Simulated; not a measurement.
# La2Co4, PBE: a self-consistent calculation at fixed positions

Program: an electronic-structure code (development build), plane waves with its own PAW datasets. The cell is a known structure type with other elements put in, then strained and with its atoms displaced. It was generated, and needn't be a real material.

## Input

Lengths are in Å, energies in eV and positions fractional. Keys for the starting density, mixing and convergence are left out.

```yaml
crystal:
  lattice:
    - [-0.012145, 3.737602, 3.785975]
    - [3.786394, -0.061546, 3.835376]
    - [3.75126, 3.751869, -0.026412]
  atoms:
    - { symbol: La, position: [0.985837, 0.015945, 0.9991] }
    - { symbol: La, position: [0.234642, 0.281555, 0.243713] }
    - { symbol: Co, position: [0.644643, 0.624948, 0.612807] }
    - { symbol: Co, position: [0.090519, 0.634109, 0.653288] }
    - { symbol: Co, position: [0.613727, 0.662203, 0.104942] }
    - { symbol: Co, position: [0.623031, 0.126734, 0.632395] }
kpoints:
  mp_grid: { grid: [4, 4, 4], shift: [0.5, 0.0, 0.0] }
magnetization:
  spin_polarized: false
scf:
  occupations: { method: fermi_dirac }
  lower_state_search: "off"
hamiltonian:
  pseudopotentials: { kind: paw }
  xc: pbe
basis:
  ecutwfc: 420
```

## Result

- Free energy: -33004.4760 eV per cell, -5500.7460 eV per atom (its zero depends on the PAW datasets)
- Energy extrapolated to zero smearing: -33004.3156 eV per cell
- Valence electrons: 90
- k-points at the start of the run: 32
- Spin: not polarised

Electrons near each atom are the smooth valence density's integral over a sphere (radii in Å: La 1.40, Co 1.39). The spheres may overlap, only waves up to 11 Å⁻¹ are summed, and the values aren't ionic charges.

| Atom | Electrons |
|---|---|
| La 1 | 8.45 |
| La 2 | 8.43 |
| Co 3 | 16.54 |
| Co 4 | 16.55 |
| Co 5 | 16.53 |
| Co 6 | 16.53 |

Long-wave Fourier components of the smooth valence density, as its integral over the cell times exp(-iG·r), in electrons:

| h k l | d, Å | Re | Im |
|---|---|---|---|
| 0 1 0 | 4.434 | -12.3 | 16.2 |
| 0 0 1 | 4.379 | -10.9 | 16.9 |
| 1 0 0 | 4.358 | -11.0 | 17.5 |
| 1 1 1 | 4.339 | -14.3 | -13.6 |
| 1 1 0 | 3.823 | -6.23 | 0.63 |
| 1 0 1 | 3.775 | -4.38 | -0.49 |
| 0 1 1 | 3.775 | 0.19 | 0.68 |
| 0 1 -1 | 2.713 | 7.08 | 3.19 |
| 1 2 1 | 2.694 | 5.87 | -4.04 |
| 1 -1 0 | 2.686 | 6.01 | 0.14 |
| 1 0 -1 | 2.678 | 7.02 | -5.11 |
| 2 1 1 | 2.660 | 6.64 | 0.05 |
| 1 1 2 | 2.653 | 6.01 | -4.85 |
| 1 2 0 | 2.319 | 22.3 | 11.8 |

This state isn't known to be the ground state.
